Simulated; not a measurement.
# K2PtS2, PBE: a self-consistent calculation at fixed positions

Program: an electronic-structure code (development build), plane waves with its own PAW datasets. The cell is strained, with displaced atoms. It was generated, and needn't be a real material.

## Input

Lengths are in Å, energies in eV and positions fractional. Keys for the starting density, mixing and convergence are left out.

```yaml
crystal:
  lattice:
    - [0.015717, -0.070027, 3.658373]
    - [4.621108, -3.478701, 1.918749]
    - [4.719703, 3.629986, -1.877727]
  atoms:
    - { symbol: K, position: [0.472822, 0.707447, 0.679457] }
    - { symbol: K, position: [0.521959, 0.298736, 0.328232] }
    - { symbol: Pt, position: [0.010125, 0.002698, 0.031598] }
    - { symbol: S, position: [0.701843, 0.804436, 0.214087] }
    - { symbol: S, position: [0.319412, 0.202916, 0.801782] }
kpoints:
  mp_grid: { grid: [6, 3, 3], shift: [0.0, 0.0, 0.0] }
magnetization:
  spin_polarized: false
scf:
  occupations: { method: fermi_dirac }
  lower_state_search: "off"
hamiltonian:
  pseudopotentials: { kind: paw }
  xc: pbe
basis:
  ecutwfc: 420
```

## Result

- Free energy: -17407.0421 eV per cell, -3481.4084 eV per atom (its zero depends on the PAW datasets)
- Energy extrapolated to zero smearing: -17407.0418 eV per cell
- Valence electrons: 48
- k-points at the start of the run: 28
- Spin: not polarised

Electrons near each atom are the smooth valence density's integral over a sphere (radii in Å: K 1.40, Pt 1.40, S 1.32). The spheres may overlap, only waves up to 11 Å⁻¹ are summed, and the values aren't ionic charges.

| Atom | Electrons |
|---|---|
| K 1 | 7.85 |
| K 2 | 7.86 |
| Pt 3 | 17.32 |
| S 4 | 5.63 |
| S 5 | 5.48 |

Long-wave Fourier components of the smooth valence density, as the integral over the cell of the density times exp(-iG·r), in electrons:

| h k l | d, Å | Re | Im |
|---|---|---|---|
| 0 0 1 | 5.707 | 11.2 | -3.03 |
| 0 1 0 | 5.531 | 14.2 | -0.26 |
| 0 1 1 | 4.668 | 12.9 | -3.31 |
| 0 1 -1 | 3.516 | 17.8 | 2.13 |
| 1 1 0 | 3.416 | 10.3 | -0.41 |
| 1 0 -1 | 3.393 | 8.91 | 1.90 |
| 1 1 -1 | 3.297 | -0.48 | 1.21 |
| 1 0 0 | 3.193 | -1.05 | -0.79 |
| 0 1 2 | 2.881 | 19.5 | -4.88 |
| 0 0 2 | 2.854 | -0.31 | -3.30 |
| 0 2 1 | 2.812 | 19.5 | -2.95 |
| 0 2 0 | 2.765 | -1.47 | 0.14 |
| 1 0 -2 | 2.701 | 15.0 | 3.60 |
| 1 2 0 | 2.685 | 15.4 | -1.01 |

This state isn't known to be the ground state.
